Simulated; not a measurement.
# W4Te8, PBE: a self-consistent calculation at fixed positions

Program: an electronic-structure code (development build), plane waves with its own PAW datasets. The cell is strained, with displaced atoms. It was generated, and needn't be a real material.

## Input

Lengths are in Å, energies in eV and positions fractional. Keys for the starting density, mixing and convergence are left out.

```yaml
crystal:
  lattice:
    - [6.362666, -0.053737, 0.018828]
    - [-0.029905, 3.484947, 0.074042]
    - [0.04217, 0.297991, 14.358259]
  atoms:
    - { symbol: W, position: [0.543604, 0.027473, 0.987896] }
    - { symbol: W, position: [0.481745, 0.534087, 0.481797] }
    - { symbol: W, position: [0.904064, 0.504421, 7.9e-05] }
    - { symbol: W, position: [0.106163, 0.028341, 0.508529] }
    - { symbol: Te, position: [0.287532, 0.534005, 0.099446] }
    - { symbol: Te, position: [0.710294, 0.989119, 0.597996] }
    - { symbol: Te, position: [0.35365, 0.984355, 0.353003] }
    - { symbol: Te, position: [0.62858, 0.500327, 0.849064] }
    - { symbol: Te, position: [0.855492, 0.513002, 0.389098] }
    - { symbol: Te, position: [0.151489, 0.029078, 0.890191] }
    - { symbol: Te, position: [0.794059, 0.033866, 0.14728] }
    - { symbol: Te, position: [0.206795, 0.506732, 0.639141] }
kpoints:
  mp_grid: { grid: [3, 5, 2], shift: [0.5, 0.0, 0.0] }
magnetization:
  spin_polarized: false
scf:
  occupations: { method: fermi_dirac }
  lower_state_search: "off"
hamiltonian:
  pseudopotentials: { kind: paw }
  xc: pbe
basis:
  ecutwfc: 420
```

## Result

- Free energy: -97379.0865 eV per cell, -8114.9239 eV per atom (its zero depends on the PAW datasets)
- Energy extrapolated to zero smearing: -97379.0312 eV per cell
- Valence electrons: 184
- k-points at the start of the run: 16
- Spin: not polarised

Electrons near each atom are the smooth valence density's integral over a sphere (radii in Å: W 1.40, Te 1.40). The spheres may overlap, only waves up to 11 Å⁻¹ are summed, and the values aren't ionic charges.

| Atom | Electrons |
|---|---|
| W 1 | 12.42 |
| W 2 | 12.47 |
| W 3 | 12.35 |
| W 4 | 12.43 |
| Te 5 | 14.13 |
| Te 6 | 14.17 |
| Te 7 | 14.27 |
| Te 8 | 14.23 |
| Te 9 | 14.14 |
| Te 10 | 14.15 |
| Te 11 | 14.14 |
| Te 12 | 14.25 |

Long-wave Fourier components of the smooth valence density, as its integral over the cell times exp(-iG·r), in electrons:

| h k l | d, Å | Re | Im |
|---|---|---|---|
| 0 0 1 | 14.348 | -0.88 | -0.26 |
| 0 0 2 | 7.174 | 48.4 | 3.88 |
| 1 0 0 | 6.362 | -4.69 | -0.21 |
| 1 0 1 | 5.830 | 2.43 | 7.76 |
| 1 0 -1 | 5.802 | -2.44 | 9.15 |
| 0 0 3 | 4.783 | -0.78 | 1.60 |
| 1 0 2 | 4.775 | 0.77 | -6.71 |
| 1 0 -2 | 4.745 | 0.71 | 6.24 |
| 1 0 3 | 3.835 | 0.04 | -3.80 |
| 1 0 -3 | 3.811 | 3.10 | -8.57 |
| 0 0 4 | 3.587 | -40.6 | -3.56 |
| 0 1 0 | 3.482 | -0.27 | 0.24 |
| 0 1 1 | 3.417 | 1.08 | -10.2 |
| 0 1 -1 | 3.352 | -2.33 | 0.96 |

This state isn't known to be the ground state.
